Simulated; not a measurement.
# AsSiCs4, r2SCAN: a self-consistent calculation at fixed positions

Program: an electronic-structure code (development build), plane waves with its own PAW datasets. The system is an isolated atom, molecule or cluster in a periodic box.

## Input

Lengths are in Å, energies in eV and positions fractional. Keys for the starting density, mixing and convergence are left out.

```yaml
crystal:
  lattice:
    - [19.591663, 0.0, 0.0]
    - [0.0, 12.466899, 0.0]
    - [0.0, 0.0, 16.793761]
  atoms:
    - { symbol: As, position: [0.626891996, 0.525385461, 0.524794502] }
    - { symbol: Si, position: [0.729588869, 0.424949614, 0.492352403] }
    - { symbol: Cs, position: [0.465892673, 0.575050386, 0.615947423] }
    - { symbol: Cs, position: [0.466372073, 0.53896012, 0.38255827] }
    - { symbol: Cs, position: [0.665260127, 0.562531937, 0.315462631] }
    - { symbol: Cs, position: [0.270411131, 0.555758458, 0.684537369] }
kpoints:
  mp_grid: { grid: [1, 1, 1], shift: [0.0, 0.0, 0.0] }
magnetization:
  spin_polarized: false
scf:
  occupations: { method: gaussian, width: 0.0159 }
  lower_state_search: "off"
hamiltonian:
  pseudopotentials: { kind: paw }
  xc: r2scan
basis:
  ecutwfc: 500
```

## Result

- Free energy: -28243.6557 eV per cell, -4707.2759 eV per atom (its zero depends on the PAW datasets)
- Energy extrapolated to zero smearing: -28243.6511 eV per cell
- Valence electrons: 55
- k-points at the start of the run: 1
- Spin: not polarised

Electrons near each atom are the smooth valence density's integral over a sphere (radii in Å: As 1.40, Si 1.40, Cs 1.40). The spheres may overlap, only waves up to 11 Å⁻¹ are summed, and the values aren't ionic charges.

| Atom | Electrons |
|---|---|
| As 1 | 13.90 |
| Si 2 | 2.80 |
| Cs 3 | 6.67 |
| Cs 4 | 6.66 |
| Cs 5 | 6.68 |
| Cs 6 | 6.65 |

Long-wave Fourier components of the smooth valence density, as its integral over the cell times exp(-iG·r), in electrons:

| h k l | d, Å | Re | Im |
|---|---|---|---|
| 1 0 0 | 19.592 | -33.3 | 9.90 |
| 0 0 1 | 16.794 | -38.4 | 2.26 |
| 1 0 1 | 12.751 | 37.2 | -10.1 |
| 1 0 -1 | 12.751 | 12.4 | -12.5 |
| 0 1 0 | 12.467 | -48.6 | 12.2 |
| 1 1 0 | 10.518 | 31.1 | -18.2 |
| 1 -1 0 | 10.518 | 28.3 | -0.76 |
| 0 1 1 | 10.010 | 33.1 | -8.69 |
| 0 1 -1 | 10.010 | 35.6 | -5.17 |
| 2 0 0 | 9.796 | -1.11 | -13.8 |
| 1 1 1 | 8.914 | -33.5 | 19.8 |
| 1 1 -1 | 8.914 | -13.0 | 13.4 |
| 1 -1 1 | 8.914 | -32.1 | -1.13 |
| 1 -1 -1 | 8.914 | -10.8 | 10.5 |

This state isn't known to be the ground state.
